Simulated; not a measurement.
# O3PbTi, a composed functional: a self-consistent calculation at fixed positions

Program: an electronic-structure code (development build), plane waves with its own PAW datasets. The cell is strained, with displaced atoms. It was generated, and needn't be a real material.

## Input

Lengths are in Å, energies in eV and positions fractional. Keys for the starting density, mixing and convergence are left out.

```yaml
crystal:
  lattice:
    - [4.01883496, -0.03625462, -0.01773154]
    - [-0.03625462, 4.07155407, -0.00303821]
    - [-0.01878029, -0.00321791, 4.24399904]
  atoms:
    - { symbol: O, position: [0.48029488, 0.98735118, 0.57583363] }
    - { symbol: O, position: [0.01561836, 0.51745565, 0.62706122] }
    - { symbol: O, position: [0.49865313, 0.50693897, 0.12588505] }
    - { symbol: Pb, position: [0.00437843, 0.97793075, 0.00237566] }
    - { symbol: Ti, position: [0.51400632, 0.51818989, 0.52889524] }
kpoints:
  mp_grid: { grid: [3, 3, 3], shift: [0, 0, 0] }
magnetization:
  spin_polarized: false
scf:
  occupations: { method: gaussian, width: 0.0152 }
hamiltonian:
  pseudopotentials: { kind: paw }
  xc: { preset: r2scan0, exx: 0.16 }
basis:
  ecutwfc: 500
```

## Result

The hybrid ran on the mesh above. Its free energy and density were then corrected to a 5×5×4 mesh, by adding the change that an r2SCAN run showed between the two meshes.

- Free energy: -16131.9167 eV per cell, -3226.3833 eV per atom (its zero depends on the PAW datasets)
- Valence electrons: 44
- k-points at the start of the run: 14
- Spin: not polarised

Electrons near each atom are the smooth valence density's integral over a sphere (radii in Å: O 0.95, Pb 1.40, Ti 1.40). The spheres may overlap, only waves up to 11 Å⁻¹ are summed, and the values aren't ionic charges.

| Atom | Electrons |
|---|---|
| O 1 | 5.70 |
| O 2 | 5.70 |
| O 3 | 5.75 |
| Pb 4 | 11.73 |
| Ti 5 | 11.83 |

Long-wave Fourier components of the smooth valence density, as the integral over the cell of the density times exp(-iG·r), in electrons:

| h k l | d, Å | Re | Im |
|---|---|---|---|
| 0 0 1 | 4.244 | -3.66 | 3.85 |
| 0 1 0 | 4.071 | -4.33 | 3.52 |
| 1 0 0 | 4.018 | -4.27 | -0.71 |
| 0 1 -1 | 2.940 | 10.6 | -1.02 |
| 0 1 1 | 2.936 | 9.50 | 0.34 |
| 1 0 -1 | 2.931 | 11.4 | -3.01 |
| 1 0 1 | 2.905 | 12.1 | 2.95 |
| 1 -1 0 | 2.886 | 9.47 | -0.97 |
| 1 1 0 | 2.834 | 9.40 | -0.75 |
| 1 -1 -1 | 2.392 | 8.35 | 5.46 |
| 1 -1 1 | 2.381 | 8.69 | -6.97 |
| 1 1 -1 | 2.365 | 8.52 | 7.90 |
| 1 1 1 | 2.349 | 8.30 | -4.25 |
| 0 0 2 | 2.122 | 11.3 | -11.3 |

This state isn't known to be the ground state.
